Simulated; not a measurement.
# Mn2Gd2, PBE: a self-consistent calculation at fixed positions

Program: an electronic-structure code (development build), plane waves with its own PAW datasets. The cell is a known structure type with other elements put in, at an estimated volume. It was generated, and needn't be a real material.

## Input

Lengths are in Å, energies in eV and positions fractional. Keys for the starting density, mixing and convergence are left out.

```yaml
crystal:
  lattice:
    - [4.20746707, 0.0, 0.0]
    - [-2.10373353, 3.64377406, 0.0]
    - [0.0, 0.0, 5.98830217]
  atoms:
    - { symbol: Mn, position: [0.0, 0.0, 0.0] }
    - { symbol: Mn, position: [0.0, 0.0, 0.5] }
    - { symbol: Gd, position: [0.33333, 0.66667, 0.25] }
    - { symbol: Gd, position: [0.66666, 0.33333, 0.75] }
kpoints:
  mp_grid: { grid: [5, 5, 3], shift: [0.0, 0.0, 0.5] }
magnetization:
  spin_polarized: true
scf:
  occupations: { method: gaussian, width: 0.1238 }
hamiltonian:
  pseudopotentials: { kind: paw }
  xc: pbe
basis:
  ecutwfc: 420
```

## Result

- Free energy: -26460.2289 eV per cell, -6615.0572 eV per atom (its zero depends on the PAW datasets)
- Energy extrapolated to zero smearing: -26460.2033 eV per cell
- Valence electrons: 66
- k-points at the start of the run: 10
- Spin: collinear
- Total spin moment of the cell: about 8.8 μB

Electrons near each atom are the smooth valence density's integral over a sphere (radii in Å: Mn 1.40, Gd 1.40). The spheres may overlap, only waves up to 11 Å⁻¹ are summed, and the values aren't ionic charges. The spin moments are the program's own, from other spheres that don't overlap.

| Atom | Electrons | Spin moment, μB |
|---|---|---|
| Mn 1 | 14.36 | -3.09 |
| Mn 2 | 14.36 | -3.09 |
| Gd 3 | 15.86 | 7.12 |
| Gd 4 | 15.86 | 7.12 |

Long-wave Fourier components of the smooth valence density, as its integral over the cell times exp(-iG·r), in electrons:

| h k l | d, Å | Re | Im |
|---|---|---|---|
| 0 1 0 | 3.644 | 11.0 | 0.00 |
| 1 0 0 | 3.644 | 11.0 | 0.00 |
| 1 -1 0 | 3.644 | 11.0 | 0.00 |
| 0 1 1 | 3.113 | 18.5 | 0.00 |
| 0 1 -1 | 3.113 | -18.5 | 0.00 |
| 1 0 1 | 3.113 | -18.5 | 0.00 |
| 1 0 -1 | 3.113 | 18.5 | 0.00 |
| 1 -1 1 | 3.113 | 18.5 | 0.00 |
| 1 -1 -1 | 3.113 | -18.5 | 0.00 |
| 0 0 2 | 2.994 | -0.15 | 0.00 |
| 0 1 2 | 2.313 | 25.0 | 0.00 |
| 0 1 -2 | 2.313 | 25.0 | 0.00 |
| 1 0 2 | 2.313 | 25.0 | 0.00 |
| 1 0 -2 | 2.313 | 25.0 | 0.00 |

This state isn't known to be the ground state.
